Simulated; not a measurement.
# Al3Y3Pd2Ni, LDA: a self-consistent calculation at fixed positions

Program: an electronic-structure code (development build), plane waves with its own PAW datasets. The cell is a known structure type with other elements put in, then strained and with its atoms displaced. It was generated, and needn't be a real material.

## Input

Lengths are in Å, energies in eV and positions fractional. Keys for the starting density, mixing and convergence are left out.

```yaml
crystal:
  lattice:
    - [3.562242, 6.223698, 0.07529]
    - [-3.265495, 6.052371, -0.073056]
    - [0.088744, 0.000771, 4.197683]
  atoms:
    - { symbol: Al, position: [0.170951, 0.820004, 0.462007] }
    - { symbol: Al, position: [0.780492, 0.00386, 0.520963] }
    - { symbol: Al, position: [0.02227, 0.218397, 0.525416] }
    - { symbol: "Y", position: [0.572137, 0.444039, 0.966428] }
    - { symbol: "Y", position: [0.39269, 0.023146, 0.973125] }
    - { symbol: "Y", position: [0.985032, 0.617919, 0.995728] }
    - { symbol: Pd, position: [0.336895, 0.335516, 0.519348] }
    - { symbol: Pd, position: [0.622469, 0.697123, 0.562708] }
    - { symbol: Ni, position: [0.964444, 0.004258, 0.9918] }
kpoints:
  mp_grid: { grid: [3, 3, 4], shift: [0.5, 0.5, 0.0] }
magnetization:
  spin_polarized: false
scf:
  occupations: { method: fermi_dirac }
  lower_state_search: "off"
hamiltonian:
  pseudopotentials: { kind: paw }
  xc: lda
basis:
  ecutwfc: 420
```

## Result

- Free energy: -32243.4682 eV per cell, -3582.6076 eV per atom (its zero depends on the PAW datasets)
- Energy extrapolated to zero smearing: -32243.3756 eV per cell
- Valence electrons: 96
- k-points at the start of the run: 19
- Spin: not polarised

Electrons near each atom are the smooth valence density's integral over a sphere (radii in Å: Al 1.40, Y 1.40, Pd 1.40, Ni 1.38). The spheres may overlap, only waves up to 11 Å⁻¹ are summed, and the values aren't ionic charges.

| Atom | Electrons |
|---|---|
| Al 1 | 2.39 |
| Al 2 | 2.32 |
| Al 3 | 2.19 |
| Y 4 | 8.95 |
| Y 5 | 9.03 |
| Y 6 | 8.97 |
| Pd 7 | 17.39 |
| Pd 8 | 17.44 |
| Ni 9 | 17.90 |

Long-wave Fourier components of the smooth valence density, as its integral over the cell times exp(-iG·r), in electrons:

| h k l | d, Å | Re | Im |
|---|---|---|---|
| 1 1 0 | 6.132 | -1.22 | 2.99 |
| 1 0 0 | 6.087 | -6.21 | 0.24 |
| 0 1 0 | 5.838 | 0.59 | 2.37 |
| 0 0 1 | 4.195 | 5.43 | 11.1 |
| 2 1 0 | 3.585 | 30.0 | 21.2 |
| 1 0 1 | 3.516 | 21.6 | -0.06 |
| 0 1 -1 | 3.468 | 22.0 | 2.59 |
| 1 1 -1 | 3.464 | 16.5 | 4.40 |
| 1 1 1 | 3.460 | 23.7 | 0.26 |
| 1 2 0 | 3.432 | 29.2 | -7.83 |
| 1 -1 0 | 3.409 | 34.2 | -3.12 |
| 1 0 -1 | 3.395 | 26.3 | 10.7 |
| 0 1 1 | 3.348 | 16.8 | -1.31 |
| 2 2 0 | 3.066 | 7.28 | 3.31 |

This state isn't known to be the ground state.
